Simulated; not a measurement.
# Ge8F16, a composed functional: a self-consistent calculation at fixed positions

Program: an electronic-structure code (development build), plane waves with its own PAW datasets. The cell is disordered. It was generated, and needn't be a real material.

## Input

Lengths are in Å, energies in eV and positions fractional. Keys for the starting density, mixing and convergence are left out.

```yaml
crystal:
  lattice:
    - [7.939193, 0.364942, -0.816793]
    - [-0.244208, 7.957824, -0.5087]
    - [-1.403745, -1.150462, 6.656839]
  atoms:
    - { symbol: Ge, position: [0.530448, 0.275171, 0.817263] }
    - { symbol: Ge, position: [0.622232, 0.60344, 0.286141] }
    - { symbol: Ge, position: [0.485348, 0.219966, 0.242777] }
    - { symbol: Ge, position: [0.883209, 0.335216, 0.521216] }
    - { symbol: Ge, position: [0.109896, 0.994335, 0.792367] }
    - { symbol: Ge, position: [0.296726, 0.775542, 0.478133] }
    - { symbol: Ge, position: [0.327957, 0.630016, 0.871357] }
    - { symbol: Ge, position: [0.09131, 0.340462, 0.140768] }
    - { symbol: F, position: [0.295685, 0.11117, 0.457464] }
    - { symbol: F, position: [0.789468, 0.186837, 0.11725] }
    - { symbol: F, position: [0.336339, 0.419153, 0.512677] }
    - { symbol: F, position: [0.699654, 0.715396, 0.882233] }
    - { symbol: F, position: [0.9754, 0.672012, 0.707904] }
    - { symbol: F, position: [0.832854, 0.476825, 0.886841] }
    - { symbol: F, position: [0.759982, 0.849754, 0.632429] }
    - { symbol: F, position: [0.960269, 0.66305, 0.337533] }
    - { symbol: F, position: [0.61268, 0.496954, 0.619543] }
    - { symbol: F, position: [0.007683, 0.960627, 0.378928] }
    - { symbol: F, position: [0.193955, 0.314839, 0.800976] }
    - { symbol: F, position: [0.542411, 0.933409, 0.386829] }
    - { symbol: F, position: [0.866587, 0.945583, 0.968565] }
    - { symbol: F, position: [0.064875, 0.650631, 0.038528] }
    - { symbol: F, position: [0.264164, 0.896927, 0.144787] }
    - { symbol: F, position: [0.730686, 0.894195, 0.214954] }
kpoints:
  mp_grid: { grid: [3, 3, 3], shift: [0.5, 0.0, 0.0] }
magnetization:
  spin_polarized: false
scf:
  occupations: { method: methfessel_paxton, width: 0.0768 }
  lower_state_search: "off"
hamiltonian:
  pseudopotentials: { kind: paw }
  xc: { exchange: { b88: 0.35, slater: 0.65 }, correlation: pbesol }
basis:
  ecutwfc: 420
```

## Result

- Free energy: -46518.7231 eV per cell, -1938.2801 eV per atom (its zero depends on the PAW datasets)
- Energy extrapolated to zero smearing: -46518.7219 eV per cell
- Valence electrons: 224
- k-points at the start of the run: 14
- Spin: not polarised

Electrons near each atom are the smooth valence density's integral over a sphere (radii in Å: Ge 1.40, F 0.96). The spheres may overlap, only waves up to 11 Å⁻¹ are summed, and the values aren't ionic charges.

| Atom | Electrons |
|---|---|
| Ge 1 | 12.06 |
| Ge 2 | 12.08 |
| Ge 3 | 12.16 |
| Ge 4 | 12.03 |
| Ge 5 | 12.06 |
| Ge 6 | 12.05 |
| Ge 7 | 12.13 |
| Ge 8 | 12.03 |
| F 9 | 6.51 |
| F 10 | 6.51 |
| F 11 | 6.55 |
| F 12 | 6.38 |
| F 13 | 6.46 |
| F 14 | 6.48 |
| F 15 | 6.41 |
| F 16 | 6.47 |
| F 17 | 6.51 |
| F 18 | 6.45 |
| F 19 | 6.56 |
| F 20 | 6.48 |
| F 21 | 6.38 |
| F 22 | 6.44 |
| F 23 | 6.51 |
| F 24 | 6.40 |

Long-wave Fourier components of the smooth valence density, as its integral over the cell times exp(-iG·r), in electrons:

| h k l | d, Å | Re | Im |
|---|---|---|---|
| 0 1 0 | 7.770 | -9.64 | 6.49 |
| 1 0 0 | 7.590 | 3.99 | -1.95 |
| 0 0 1 | 6.394 | -4.00 | -3.32 |
| 1 0 -1 | 5.874 | 5.68 | -6.12 |
| 0 1 -1 | 5.596 | -0.47 | 9.16 |
| 1 -1 0 | 5.571 | 9.31 | -14.4 |
| 1 1 0 | 5.298 | 3.58 | 1.50 |
| 1 1 -1 | 5.119 | 3.31 | 0.65 |
| 0 1 1 | 4.466 | -4.75 | -17.2 |
| 1 -1 -1 | 4.346 | -5.31 | -4.66 |
| 1 0 1 | 4.277 | 17.5 | 10.2 |
| 1 -1 1 | 4.069 | 9.22 | 20.5 |
| 0 2 0 | 3.885 | -17.5 | 12.8 |
| 2 0 -1 | 3.829 | 2.03 | -5.66 |

This state isn't known to be the ground state.
